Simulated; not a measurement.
# LiCs2F6Ga, r2SCAN: a self-consistent calculation at fixed positions

Program: an electronic-structure code (development build), plane waves with its own PAW datasets. The cell is strained, with displaced atoms. It was generated, and needn't be a real material.

## Input

Lengths are in Å, energies in eV and positions fractional. Keys for the starting density, mixing and convergence are left out.

```yaml
crystal:
  lattice:
    - [3.25007, 5.257297, -0.046982]
    - [-3.331661, 5.304403, 0.010017]
    - [-0.046391, -0.01737, 5.165226]
  atoms:
    - { symbol: Li, position: [0.975364, 0.019161, 0.515027] }
    - { symbol: Cs, position: [0.328519, 0.313908, 0.241574] }
    - { symbol: Cs, position: [0.674143, 0.638545, 0.749592] }
    - { symbol: F, position: [0.120638, 0.130845, 0.775912] }
    - { symbol: F, position: [0.711231, 0.161495, 0.727188] }
    - { symbol: F, position: [0.147574, 0.698694, 0.738061] }
    - { symbol: F, position: [0.263793, 0.876287, 0.228556] }
    - { symbol: F, position: [0.844052, 0.851879, 0.251342] }
    - { symbol: F, position: [0.873089, 0.244356, 0.235585] }
    - { symbol: Ga, position: [0.061717, 0.959565, 0.984533] }
kpoints:
  mp_grid: { grid: [3, 3, 4], shift: [0.5, 0.0, 0.5] }
magnetization:
  spin_polarized: false
scf:
  occupations: { method: fermi_dirac, width: 0.1359 }
  lower_state_search: "off"
hamiltonian:
  pseudopotentials: { kind: paw }
  xc: r2scan
basis:
  ecutwfc: 500
```

## Result

- Free energy: -20236.9683 eV per cell, -2023.6968 eV per atom (its zero depends on the PAW datasets)
- Energy extrapolated to zero smearing: -20236.9683 eV per cell
- Valence electrons: 76
- k-points at the start of the run: 18
- Spin: not polarised

Electrons near each atom are the smooth valence density's integral over a sphere (radii in Å: Li 1.40, Cs 1.40, F 0.96, Ga 1.40). The spheres may overlap, only waves up to 11 Å⁻¹ are summed, and the values aren't ionic charges.

| Atom | Electrons |
|---|---|
| Li 1 | 3.90 |
| Cs 2 | 6.69 |
| Cs 3 | 6.68 |
| F 4 | 6.86 |
| F 5 | 6.71 |
| F 6 | 6.72 |
| F 7 | 6.84 |
| F 8 | 6.69 |
| F 9 | 6.73 |
| Ga 10 | 13.72 |

Long-wave Fourier components of the smooth valence density, as the integral over the cell of the density times exp(-iG·r), in electrons:

| h k l | d, Å | Re | Im |
|---|---|---|---|
| 0 1 0 | 5.623 | 21.6 | 0.58 |
| 1 0 0 | 5.548 | 21.8 | -3.29 |
| 1 1 0 | 5.280 | 22.3 | -1.82 |
| 0 0 1 | 5.165 | 9.85 | 1.13 |
| 0 1 1 | 3.825 | 7.49 | -0.75 |
| 1 0 -1 | 3.816 | 8.78 | -6.35 |
| 0 1 -1 | 3.782 | 8.98 | 4.82 |
| 1 0 1 | 3.745 | 7.08 | -5.41 |
| 1 1 -1 | 3.705 | 6.45 | -7.76 |
| 1 1 1 | 3.679 | 8.47 | -0.72 |
| 1 -1 0 | 3.290 | 8.41 | -5.06 |
| 1 2 0 | 3.123 | 9.59 | -3.93 |
| 2 1 0 | 3.085 | 8.32 | -5.77 |
| 0 2 0 | 2.811 | -6.79 | -0.19 |

This state isn't known to be the ground state.
